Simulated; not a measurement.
# O10Re4As2, a composed functional: a self-consistent calculation at fixed positions

Program: an electronic-structure code (development build), plane waves with its own PAW datasets. The cell is a known structure type with other elements put in, at an estimated volume. It was generated, and needn't be a real material.

## Input

Lengths are in Å, energies in eV and positions fractional. Keys for the starting density, mixing and convergence are left out.

```yaml
crystal:
  lattice:
    - [0.0, 5.190117, 0.0]
    - [6.439993, -2.595058, 0.0]
    - [2.794176, 0.0, -5.903125]
  atoms:
    - { symbol: O, position: [0.0894, 0.7046, 0.7757] }
    - { symbol: O, position: [0.3848, 0.2954, 0.2243] }
    - { symbol: O, position: [0.9106, 0.2954, 0.2243] }
    - { symbol: O, position: [0.6152, 0.7046, 0.7757] }
    - { symbol: Re, position: [0.1438, 0.2876, 0.8854] }
    - { symbol: Re, position: [0.8562, 0.7124, 0.1146] }
    - { symbol: Re, position: [0.5203, 0.0406, 0.7308] }
    - { symbol: Re, position: [0.4797, 0.9594, 0.2692] }
    - { symbol: As, position: [0.8298, 0.6596, 0.6615] }
    - { symbol: As, position: [0.1702, 0.3404, 0.3385] }
    - { symbol: O, position: [0.254, 0.0, 0.0] }
    - { symbol: O, position: [0.746, 0.0, 0.0] }
    - { symbol: O, position: [0.0911, 0.1822, 0.5934] }
    - { symbol: O, position: [0.9089, 0.8178, 0.4066] }
    - { symbol: O, position: [0.7039, 0.4078, 0.7013] }
    - { symbol: O, position: [0.2961, 0.5922, 0.2987] }
kpoints:
  mp_grid: { grid: [4, 3, 3], shift: [0.0, 0.5, 0.0] }
magnetization:
  spin_polarized: false
scf:
  occupations: { method: cold, width: 0.0816 }
  lower_state_search: "off"
hamiltonian:
  pseudopotentials: { kind: paw }
  xc: { exchange: r2scan, correlation: pbesol }
basis:
  ecutwfc: 500
```

## Result

- Free energy: -58983.8495 eV per cell, -3686.4906 eV per atom (its zero depends on the PAW datasets)
- Energy extrapolated to zero smearing: -58983.8505 eV per cell
- Valence electrons: 150
- k-points at the start of the run: 19
- Spin: not polarised

Electrons near each atom are the smooth valence density's integral over a sphere (radii in Å: O 0.95, Re 1.40, As 1.40). The spheres may overlap, only waves up to 11 Å⁻¹ are summed, and the values aren't ionic charges.

| Atom | Electrons |
|---|---|
| O 1 | 6.01 |
| O 2 | 6.01 |
| O 3 | 6.01 |
| O 4 | 6.01 |
| Re 5 | 13.18 |
| Re 6 | 13.18 |
| Re 7 | 13.20 |
| Re 8 | 13.20 |
| As 9 | 19.73 |
| As 10 | 19.73 |
| O 11 | 5.75 |
| O 12 | 5.75 |
| O 13 | 6.02 |
| O 14 | 6.02 |
| O 15 | 6.04 |
| O 16 | 6.04 |

Long-wave Fourier components of the smooth valence density, as its integral over the cell times exp(-iG·r), in electrons:

| h k l | d, Å | Re | Im |
|---|---|---|---|
| 0 0 1 | 5.903 | 4.08 | 0.00 |
| 0 1 0 | 5.821 | 4.32 | 0.00 |
| 0 1 1 | 5.479 | 2.91 | 0.00 |
| 1 0 0 | 4.740 | 9.94 | 0.00 |
| 1 -1 0 | 4.740 | 9.94 | 0.00 |
| 1 0 1 | 4.057 | -16.6 | 0.00 |
| 1 -1 -1 | 4.057 | -16.6 | 0.00 |
| 0 1 -1 | 3.469 | 15.7 | 0.00 |
| 1 -1 1 | 3.417 | 15.1 | 0.00 |
| 1 0 -1 | 3.417 | 15.1 | 0.00 |
| 0 1 2 | 3.253 | 25.1 | 0.00 |
| 1 -2 -1 | 3.247 | 9.30 | 0.00 |
| 1 1 1 | 3.247 | 9.30 | 0.00 |
| 0 2 1 | 3.212 | 26.2 | 0.00 |

This state isn't known to be the ground state.
